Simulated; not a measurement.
# Cd4, r2SCAN: a self-consistent calculation at fixed positions

Program: an electronic-structure code (development build), plane waves with its own PAW datasets. The cell is a known structure type with other elements put in, then strained and with its atoms displaced. It was generated, and needn't be a real material.

## Input

Lengths are in Å, energies in eV and positions fractional. Keys for the starting density, mixing and convergence are left out.

```yaml
crystal:
  lattice:
    - [1.670183, 2.927279, 0.021311]
    - [-1.612028, 2.893703, 0.080364]
    - [-0.191233, 0.190097, 10.811521]
  atoms:
    - { symbol: Cd, position: [0.990352, 0.02404, 0.999393] }
    - { symbol: Cd, position: [0.001964, 0.0025, 0.499339] }
    - { symbol: Cd, position: [0.337324, 0.322933, 0.750267] }
    - { symbol: Cd, position: [0.660386, 0.666395, 0.249261] }
kpoints:
  mp_grid: { grid: [6, 6, 2], shift: [0.5, 0.5, 0.5] }
magnetization:
  spin_polarized: false
scf:
  occupations: { method: fermi_dirac }
  lower_state_search: "off"
hamiltonian:
  pseudopotentials: { kind: paw }
  xc: r2scan
basis:
  ecutwfc: 500
```

## Result

- Free energy: -33072.2843 eV per cell, -8268.0711 eV per atom (its zero depends on the PAW datasets)
- Energy extrapolated to zero smearing: -33072.2562 eV per cell
- Valence electrons: 80
- k-points at the start of the run: 36
- Spin: not polarised

Electrons near each atom are the smooth valence density's integral over a sphere (radii in Å: Cd 1.40). The spheres may overlap, only waves up to 11 Å⁻¹ are summed, and the values aren't ionic charges.

| Atom | Electrons |
|---|---|
| Cd 1 | 18.61 |
| Cd 2 | 18.61 |
| Cd 3 | 18.61 |
| Cd 4 | 18.61 |

Long-wave Fourier components of the smooth valence density, as its integral over the cell times exp(-iG·r), in electrons:

| h k l | d, Å | Re | Im |
|---|---|---|---|
| 0 0 1 | 10.801 | 0.12 | -0.01 |
| 0 0 2 | 5.401 | 0.01 | 0.17 |
| 0 0 3 | 3.600 | -0.28 | -0.02 |
| 1 1 0 | 2.909 | 13.1 | -2.10 |
| 1 0 0 | 2.883 | 12.3 | 0.53 |
| 1 1 1 | 2.834 | -22.5 | -1.76 |
| 0 1 0 | 2.832 | 13.5 | -2.56 |
| 1 0 -1 | 2.796 | -21.8 | 0.81 |
| 1 1 -1 | 2.784 | 22.0 | 0.08 |
| 1 0 1 | 2.776 | 21.5 | 1.11 |
| 0 1 1 | 2.772 | 22.2 | -0.94 |
| 0 1 -1 | 2.707 | -22.2 | -2.39 |
| 0 0 4 | 2.700 | 49.8 | 0.54 |
| 1 1 2 | 2.600 | 36.0 | -0.71 |

This state isn't known to be the ground state.
